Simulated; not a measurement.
# HoSbBa2O6, LDA: a self-consistent calculation at fixed positions

Program: an electronic-structure code (development build), plane waves with its own PAW datasets. The cell is a known structure type with other elements put in, at an estimated volume. It was generated, and needn't be a real material.

## Input

Lengths are in Å, energies in eV and positions fractional. Keys for the starting density, mixing and convergence are left out.

```yaml
crystal:
  lattice:
    - [0.0, 4.30907238, 4.30907238]
    - [4.30907238, 0.0, 4.30907238]
    - [4.30907238, 4.30907238, 0.0]
  atoms:
    - { symbol: Ho, position: [0.0, 0.0, 0.0], spin: 4.0 }
    - { symbol: Sb, position: [0.5, 0.5, 0.5] }
    - { symbol: Ba, position: [0.25, 0.25, 0.25] }
    - { symbol: Ba, position: [0.75, 0.75, 0.75] }
    - { symbol: O, position: [0.729747823, 0.270252177, 0.270252177] }
    - { symbol: O, position: [0.270252177, 0.729747823, 0.729747823] }
    - { symbol: O, position: [0.270252177, 0.729747823, 0.270252177] }
    - { symbol: O, position: [0.729747823, 0.270252177, 0.729747823] }
    - { symbol: O, position: [0.270252177, 0.270252177, 0.729747823] }
    - { symbol: O, position: [0.729747823, 0.729747823, 0.270252177] }
kpoints:
  mp_grid: { grid: [4, 4, 4], shift: [0.0, 0.0, 0.0] }
magnetization:
  spin_polarized: true
scf:
  occupations: { method: fermi_dirac }
hamiltonian:
  pseudopotentials: { kind: paw }
  xc: lda
basis:
  ecutwfc: 420
```

## Result

- Free energy: -32337.2935 eV per cell, -3233.7294 eV per atom (its zero depends on the PAW datasets)
- Energy extrapolated to zero smearing: -32337.1373 eV per cell
- Valence electrons: 92
- k-points at the start of the run: 8
- Spin: collinear
- Total spin moment of the cell: about 4.0 μB

Electrons near each atom are the smooth valence density's integral over a sphere (radii in Å: Ho 1.40, Sb 1.40, Ba 1.40, O 0.95). The spheres may overlap, only waves up to 11 Å⁻¹ are summed, and the values aren't ionic charges. The spin moments are the program's own, from other spheres that don't overlap.

| Atom | Electrons | Spin moment, μB |
|---|---|---|
| Ho 1 | 18.89 | 3.81 |
| Sb 2 | 14.06 | 0.00 |
| Ba 3 | 7.33 | 0.00 |
| Ba 4 | 7.33 | 0.00 |
| O 5 | 5.66 | 0.02 |
| O 6 | 5.66 | 0.02 |
| O 7 | 5.66 | 0.02 |
| O 8 | 5.66 | 0.02 |
| O 9 | 5.66 | 0.02 |
| O 10 | 5.66 | 0.02 |

Long-wave Fourier components of the smooth valence density, as its integral over the cell times exp(-iG·r), in electrons:

| h k l | d, Å | Re | Im |
|---|---|---|---|
| 0 0 1 | 4.976 | 1.29 | 0.00 |
| 0 1 0 | 4.976 | 1.29 | 0.00 |
| 1 0 0 | 4.976 | 1.29 | 0.00 |
| 1 1 1 | 4.976 | 1.29 | 0.00 |
| 0 1 1 | 4.309 | 27.0 | 0.00 |
| 1 0 1 | 4.309 | 27.0 | 0.00 |
| 1 1 0 | 4.309 | 27.0 | 0.00 |
| 0 1 -1 | 3.047 | 20.8 | 0.00 |
| 1 0 -1 | 3.047 | 20.8 | 0.00 |
| 1 1 2 | 3.047 | 20.8 | 0.00 |
| 1 2 1 | 3.047 | 20.8 | 0.00 |
| 1 -1 0 | 3.047 | 20.8 | 0.00 |
| 2 1 1 | 3.047 | 20.8 | 0.00 |
| 0 1 2 | 2.599 | 5.33 | 0.00 |

This state isn't known to be the ground state. An open f shell has many self-consistent states, and a run often ends in a higher one.
